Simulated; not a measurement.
# F12Tb4, PBE: a self-consistent calculation at fixed positions

Program: an electronic-structure code (development build), plane waves with its own PAW datasets. The cell is strained, with displaced atoms. It was generated, and needn't be a real material.

## Input

Lengths are in Å, energies in eV and positions fractional. Keys for the starting density, mixing and convergence are left out.

```yaml
crystal:
  lattice:
    - [6.584202, 0.006111, -0.001375]
    - [0.00652, 7.11793, -0.005191]
    - [-0.000926, -0.003275, 4.489041]
  atoms:
    - { symbol: F, position: [0.543229, 0.278051, 0.55109] }
    - { symbol: F, position: [0.015899, 0.761517, 0.109255] }
    - { symbol: F, position: [0.010886, 0.24933, 0.90787] }
    - { symbol: F, position: [0.489835, 0.750011, 0.392777] }
    - { symbol: Tb, position: [0.357855, 0.25459, 0.077398] }
    - { symbol: Tb, position: [0.157845, 0.773572, 0.56726] }
    - { symbol: Tb, position: [0.88219, 0.211799, 0.464956] }
    - { symbol: Tb, position: [0.615384, 0.772574, 0.990444] }
    - { symbol: F, position: [0.169268, 0.08512, 0.429431] }
    - { symbol: F, position: [0.327546, 0.921169, 0.885717] }
    - { symbol: F, position: [0.673021, 0.440955, 0.096852] }
    - { symbol: F, position: [0.777186, 0.541121, 0.595681] }
    - { symbol: F, position: [0.749897, 0.928544, 0.640562] }
    - { symbol: F, position: [0.661152, 0.07089, 0.09403] }
    - { symbol: F, position: [0.345842, 0.517058, 0.918467] }
    - { symbol: F, position: [0.18892, 0.418317, 0.400148] }
kpoints:
  mp_grid: { grid: [3, 3, 4], shift: [0.0, 0.0, 0.5] }
magnetization:
  spin_polarized: false
scf:
  occupations: { method: fermi_dirac }
  lower_state_search: "off"
hamiltonian:
  pseudopotentials: { kind: paw }
  xc: pbe
basis:
  ecutwfc: 420
```

## Result

- Free energy: -49477.3932 eV per cell, -3092.3371 eV per atom (its zero depends on the PAW datasets)
- Energy extrapolated to zero smearing: -49475.7547 eV per cell
- Valence electrons: 160
- k-points at the start of the run: 18
- Spin: not polarised

Electrons near each atom are the smooth valence density's integral over a sphere (radii in Å: F 0.96, Tb 1.40). The spheres may overlap, only waves up to 11 Å⁻¹ are summed, and the values aren't ionic charges.

| Atom | Electrons |
|---|---|
| F 1 | 6.69 |
| F 2 | 6.69 |
| F 3 | 6.72 |
| F 4 | 6.77 |
| Tb 5 | 16.88 |
| Tb 6 | 16.75 |
| Tb 7 | 16.78 |
| Tb 8 | 16.97 |
| F 9 | 6.79 |
| F 10 | 6.78 |
| F 11 | 6.65 |
| F 12 | 6.63 |
| F 13 | 6.74 |
| F 14 | 6.75 |
| F 15 | 6.75 |
| F 16 | 6.72 |

Long-wave Fourier components of the smooth valence density, as the integral over the cell of the density times exp(-iG·r), in electrons:

| h k l | d, Å | Re | Im |
|---|---|---|---|
| 0 1 0 | 7.118 | 5.96 | -3.40 |
| 1 0 0 | 6.584 | -8.04 | -2.78 |
| 1 1 0 | 4.838 | 4.79 | -4.57 |
| 1 -1 0 | 4.829 | 3.78 | 8.21 |
| 0 0 1 | 4.489 | -0.18 | -3.48 |
| 0 1 -1 | 3.800 | 11.0 | 1.26 |
| 0 1 1 | 3.795 | -15.8 | 5.93 |
| 1 0 -1 | 3.710 | -27.3 | -3.54 |
| 1 0 1 | 3.708 | -30.3 | 3.19 |
| 0 2 0 | 3.559 | -40.4 | 9.74 |
| 1 1 -1 | 3.293 | -29.8 | -0.41 |
| 2 0 0 | 3.292 | -12.4 | -10.3 |
| 1 -1 1 | 3.289 | 18.5 | -4.81 |
| 1 1 1 | 3.288 | -22.9 | 9.71 |

This state isn't known to be the ground state. Spin polarisation was switched off, and a magnetic state may lie much lower.
